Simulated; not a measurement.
# B2Ge5Mo6Si, a composed functional: a self-consistent calculation at fixed positions

Program: an electronic-structure code (development build), plane waves with its own PAW datasets. The cell is a crystal's, with a point defect. It was generated, and needn't be a real material.

## Input

Lengths are in Å, energies in eV and positions fractional. Keys for the starting density, mixing and convergence are left out.

```yaml
crystal:
  lattice:
    - [3.245674, 5.323269, 0.030624]
    - [-3.159, 5.273227, 0.016097]
    - [0.012364, 0.022959, 5.397689]
  atoms:
    - { symbol: B, position: [0.003384, 0.994259, 0.510771] }
    - { symbol: Ge, position: [0.993635, 0.626147, 0.997163] }
    - { symbol: Ge, position: [0.589157, 0.394852, 0.000582] }
    - { symbol: Ge, position: [0.399603, 0.996978, 0.986021] }
    - { symbol: B, position: [0.986095, 0.006868, 0.019856] }
    - { symbol: Ge, position: [0.339966, 0.322135, 0.504162] }
    - { symbol: Ge, position: [0.688844, 0.654968, 0.513508] }
    - { symbol: Mo, position: [0.233312, 0.755497, 0.244265] }
    - { symbol: Mo, position: [0.7564, 0.985535, 0.756797] }
    - { symbol: Mo, position: [0.00999, 0.246375, 0.229329] }
    - { symbol: Mo, position: [0.266758, 0.733517, 0.731271] }
    - { symbol: Mo, position: [0.705965, 0.035921, 0.295741] }
    - { symbol: Mo, position: [0.996478, 0.248622, 0.768086] }
    - { symbol: Si, position: [0.012146, 0.61591, 0.466655] }
kpoints:
  mp_grid: { grid: [3, 4, 4], shift: [0.5, 0.0, 0.5] }
magnetization:
  spin_polarized: false
scf:
  occupations: { method: fermi_dirac, width: 0.1074 }
  lower_state_search: "off"
hamiltonian:
  pseudopotentials: { kind: paw }
  xc: { exchange: { b88: 0.65, pbe: 0.35 }, correlation: pbesol }
basis:
  ecutwfc: 420
```

## Result

- Free energy: -52324.0217 eV per cell, -3737.4301 eV per atom (its zero depends on the PAW datasets)
- Energy extrapolated to zero smearing: -52323.8949 eV per cell
- Valence electrons: 164
- k-points at the start of the run: 24
- Spin: not polarised

Electrons near each atom are the smooth valence density's integral over a sphere (radii in Å: B 1.15, Ge 1.40, Mo 1.40, Si 1.40). The spheres may overlap, only waves up to 11 Å⁻¹ are summed, and the values aren't ionic charges.

| Atom | Electrons |
|---|---|
| B 1 | 3.91 |
| Ge 2 | 13.71 |
| Ge 3 | 13.39 |
| Ge 4 | 13.48 |
| B 5 | 4.04 |
| Ge 6 | 13.67 |
| Ge 7 | 13.65 |
| Mo 8 | 13.61 |
| Mo 9 | 13.59 |
| Mo 10 | 13.47 |
| Mo 11 | 13.33 |
| Mo 12 | 13.35 |
| Mo 13 | 13.42 |
| Si 14 | 5.28 |

Long-wave Fourier components of the smooth valence density, as its integral over the cell times exp(-iG·r), in electrons:

| h k l | d, Å | Re | Im |
|---|---|---|---|
| 1 0 0 | 5.520 | 8.84 | -0.06 |
| 0 1 0 | 5.442 | 6.84 | 0.79 |
| 0 0 1 | 5.397 | 8.68 | 2.32 |
| 1 1 0 | 5.298 | 4.88 | 5.29 |
| 1 0 1 | 3.875 | 2.55 | -2.85 |
| 1 0 -1 | 3.843 | 5.90 | -1.56 |
| 0 1 1 | 3.834 | 1.48 | -2.22 |
| 0 1 -1 | 3.831 | 8.00 | -1.31 |
| 1 1 1 | 3.797 | 8.12 | -4.99 |
| 1 1 -1 | 3.765 | 4.92 | -3.28 |
| 1 -1 0 | 3.202 | -8.16 | 5.99 |
| 2 1 0 | 3.114 | -7.09 | -15.4 |
| 1 2 0 | 3.072 | -8.53 | 8.59 |
| 2 0 0 | 2.760 | -4.05 | -0.63 |

This state isn't known to be the ground state.
